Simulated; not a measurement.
# Hf2V4, BLYP: a self-consistent calculation at fixed positions

Program: an electronic-structure code (development build), plane waves with its own PAW datasets. The cell is strained, with displaced atoms. It was generated, and needn't be a real material.

## Input

Lengths are in Å, energies in eV and positions fractional. Keys for the starting density, mixing and convergence are left out.

```yaml
crystal:
  lattice:
    - [0.02965, 3.47614, 3.544595]
    - [3.636754, -0.041988, 3.616233]
    - [3.615123, 3.526147, -0.020357]
  atoms:
    - { symbol: Hf, position: [0.986265, 0.043086, 0.979618] }
    - { symbol: Hf, position: [0.249299, 0.235912, 0.314665] }
    - { symbol: V, position: [0.586505, 0.600616, 0.694454] }
    - { symbol: V, position: [0.153353, 0.592015, 0.586934] }
    - { symbol: V, position: [0.609062, 0.655437, 0.11178] }
    - { symbol: V, position: [0.652053, 0.106477, 0.663634] }
kpoints:
  mp_grid: { grid: [5, 4, 4], shift: [0.0, 0.5, 0.5] }
magnetization:
  spin_polarized: false
scf:
  occupations: { method: fermi_dirac }
  lower_state_search: "off"
hamiltonian:
  pseudopotentials: { kind: paw }
  xc: blyp
basis:
  ecutwfc: 420
```

## Result

- Free energy: -43163.9815 eV per cell, -7193.9969 eV per atom (its zero depends on the PAW datasets)
- Energy extrapolated to zero smearing: -43163.8408 eV per cell
- Valence electrons: 104
- k-points at the start of the run: 40
- Spin: not polarised

Electrons near each atom are the smooth valence density's integral over a sphere (radii in Å: Hf 1.40, V 1.40). The spheres may overlap, only waves up to 11 Å⁻¹ are summed, and the values aren't ionic charges.

| Atom | Electrons |
|---|---|
| Hf 1 | 24.32 |
| Hf 2 | 24.31 |
| V 3 | 12.73 |
| V 4 | 12.74 |
| V 5 | 12.74 |
| V 6 | 12.74 |

Long-wave Fourier components of the smooth valence density, as its integral over the cell times exp(-iG·r), in electrons:

| h k l | d, Å | Re | Im |
|---|---|---|---|
| 0 1 0 | 4.179 | 7.38 | -12.6 |
| 0 0 1 | 4.146 | 2.71 | 0.65 |
| 1 1 1 | 4.113 | 13.3 | 4.64 |
| 1 0 0 | 4.068 | 4.03 | -7.26 |
| 0 1 1 | 3.611 | 4.50 | 4.50 |
| 1 1 0 | 3.589 | 2.79 | -4.62 |
| 1 0 1 | 3.521 | -6.84 | 12.4 |
| 1 2 1 | 2.564 | 29.0 | -6.00 |
| 0 1 -1 | 2.547 | 27.3 | 4.63 |
| 1 0 -1 | 2.528 | 28.3 | 13.4 |
| 1 1 2 | 2.524 | 25.7 | -6.40 |
| 1 -1 0 | 2.518 | 30.0 | 11.6 |
| 2 1 1 | 2.482 | 28.9 | -8.72 |
| 1 2 0 | 2.186 | 17.5 | 15.8 |

This state isn't known to be the ground state.
